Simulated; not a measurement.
# GeBaAg2Se4, PBE: a self-consistent calculation at fixed positions

Program: an electronic-structure code (development build), plane waves with its own PAW datasets. The cell is strained, with displaced atoms. It was generated, and needn't be a real material.

## Input

Lengths are in Å, energies in eV and positions fractional. Keys for the starting density, mixing and convergence are left out.

```yaml
crystal:
  lattice:
    - [-3.487111, 3.52601, 3.981316]
    - [3.509487, -3.63253, 4.094194]
    - [3.436393, 3.583244, -4.075059]
  atoms:
    - { symbol: Ge, position: [0.466411, 0.497856, 0.029358] }
    - { symbol: Ba, position: [0.026921, 0.95747, 0.008188] }
    - { symbol: Ag, position: [0.681203, 0.183738, 0.490218] }
    - { symbol: Ag, position: [0.292537, 0.755332, 0.486058] }
    - { symbol: Se, position: [0.912413, 0.889637, 0.439112] }
    - { symbol: Se, position: [0.459016, 0.467585, 0.610828] }
    - { symbol: Se, position: [0.183815, 0.565611, 0.042034] }
    - { symbol: Se, position: [0.521579, 0.119465, 0.00962] }
kpoints:
  mp_grid: { grid: [4, 4, 4], shift: [0.5, 0.0, 0.0] }
magnetization:
  spin_polarized: false
scf:
  occupations: { method: fermi_dirac }
  lower_state_search: "off"
hamiltonian:
  pseudopotentials: { kind: paw }
  xc: pbe
basis:
  ecutwfc: 420
```

## Result

- Free energy: -47304.9103 eV per cell, -5913.1138 eV per atom (its zero depends on the PAW datasets)
- Energy extrapolated to zero smearing: -47304.9037 eV per cell
- Valence electrons: 126
- k-points at the start of the run: 32
- Spin: not polarised

Electrons near each atom are the smooth valence density's integral over a sphere (radii in Å: Ge 1.40, Ba 1.40, Ag 1.40, Se 1.40). The spheres may overlap, only waves up to 11 Å⁻¹ are summed, and the values aren't ionic charges.

| Atom | Electrons |
|---|---|
| Ge 1 | 13.41 |
| Ba 2 | 7.42 |
| Ag 3 | 18.04 |
| Ag 4 | 18.23 |
| Se 5 | 15.03 |
| Se 6 | 15.08 |
| Se 7 | 15.70 |
| Se 8 | 15.06 |

Long-wave Fourier components of the smooth valence density, as the integral over the cell of the density times exp(-iG·r), in electrons:

| h k l | d, Å | Re | Im |
|---|---|---|---|
| 0 1 -1 | 5.405 | -20.8 | -1.29 |
| 0 1 0 | 5.279 | -3.82 | 5.15 |
| 1 0 0 | 5.266 | -26.2 | -11.6 |
| 1 0 -1 | 5.252 | -3.67 | -6.05 |
| 1 -1 0 | 5.003 | -8.45 | 3.18 |
| 0 0 1 | 4.933 | -10.6 | -5.63 |
| 1 1 -1 | 4.037 | -34.4 | 0.49 |
| 1 -1 1 | 3.553 | 4.31 | 5.27 |
| 1 -1 -1 | 3.473 | 1.79 | -6.95 |
| 0 2 -1 | 3.176 | 35.1 | -25.6 |
| 1 1 -2 | 3.146 | 26.1 | 42.4 |
| 2 0 -1 | 3.108 | 24.4 | -23.7 |
| 1 1 0 | 3.102 | 40.5 | 43.6 |
| 1 -2 1 | 2.987 | -0.67 | -23.1 |

This state isn't known to be the ground state.
